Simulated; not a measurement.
# Hg2SbS4, r2SCAN: a self-consistent calculation at fixed positions

Program: an electronic-structure code (development build), plane waves with its own PAW datasets. The cell is a known structure type with other elements put in, then strained and with its atoms displaced. It was generated, and needn't be a real material.

## Input

Lengths are in Å, energies in eV and positions fractional. Keys for the starting density, mixing and convergence are left out.

```yaml
crystal:
  lattice:
    - [-0.1003, 5.64381, -0.126376]
    - [5.644218, -0.1003, -0.068754]
    - [2.840112, 2.897026, -5.538456]
  atoms:
    - { symbol: Hg, position: [0.230404, 0.737712, 0.507469] }
    - { symbol: Sb, position: [0.742556, 0.233666, 0.476708] }
    - { symbol: S, position: [0.869182, 0.312518, 0.751602] }
    - { symbol: S, position: [0.664154, 0.638902, 0.241605] }
    - { symbol: S, position: [0.330473, 0.914502, 0.798601] }
    - { symbol: S, position: [0.058759, 0.144539, 0.248484] }
    - { symbol: Hg, position: [0.51193, 0.51116, 0.993665] }
kpoints:
  mp_grid: { grid: [4, 4, 4], shift: [0.5, 0.0, 0.0] }
magnetization:
  spin_polarized: false
scf:
  occupations: { method: fermi_dirac }
  lower_state_search: "off"
hamiltonian:
  pseudopotentials: { kind: paw }
  xc: r2scan
basis:
  ecutwfc: 500
```

## Result

- Free energy: -37776.8664 eV per cell, -5396.6952 eV per atom (its zero depends on the PAW datasets)
- Energy extrapolated to zero smearing: -37776.8258 eV per cell
- Valence electrons: 79
- k-points at the start of the run: 32
- Spin: not polarised

Electrons near each atom are the smooth valence density's integral over a sphere (radii in Å: Hg 1.40, Sb 1.40, S 1.32). The spheres may overlap, only waves up to 11 Å⁻¹ are summed, and the values aren't ionic charges.

| Atom | Electrons |
|---|---|
| Hg 1 | 18.58 |
| Sb 2 | 13.56 |
| S 3 | 5.31 |
| S 4 | 5.34 |
| S 5 | 5.29 |
| S 6 | 5.64 |
| Hg 7 | 18.57 |

Long-wave Fourier components of the smooth valence density, as its integral over the cell times exp(-iG·r), in electrons:

| h k l | d, Å | Re | Im |
|---|---|---|---|
| 0 0 1 | 5.435 | -10.4 | -0.50 |
| 1 0 1 | 5.101 | -13.6 | 3.67 |
| 0 1 1 | 5.060 | -16.1 | -1.72 |
| 0 1 0 | 4.954 | -14.5 | 3.97 |
| 1 0 0 | 4.912 | -12.2 | -1.81 |
| 1 -1 0 | 4.061 | -10.5 | 0.61 |
| 1 1 1 | 3.916 | -10.1 | -6.49 |
| 1 -1 1 | 3.276 | 37.0 | -9.98 |
| 1 1 2 | 3.256 | 35.1 | 15.5 |
| 1 -1 -1 | 3.231 | 33.4 | 8.99 |
| 1 0 2 | 3.114 | -15.9 | -6.50 |
| 1 1 0 | 3.105 | 35.4 | -8.58 |
| 0 1 2 | 3.085 | -10.4 | 7.40 |
| 0 1 -1 | 3.013 | -10.9 | -3.10 |

This state isn't known to be the ground state.
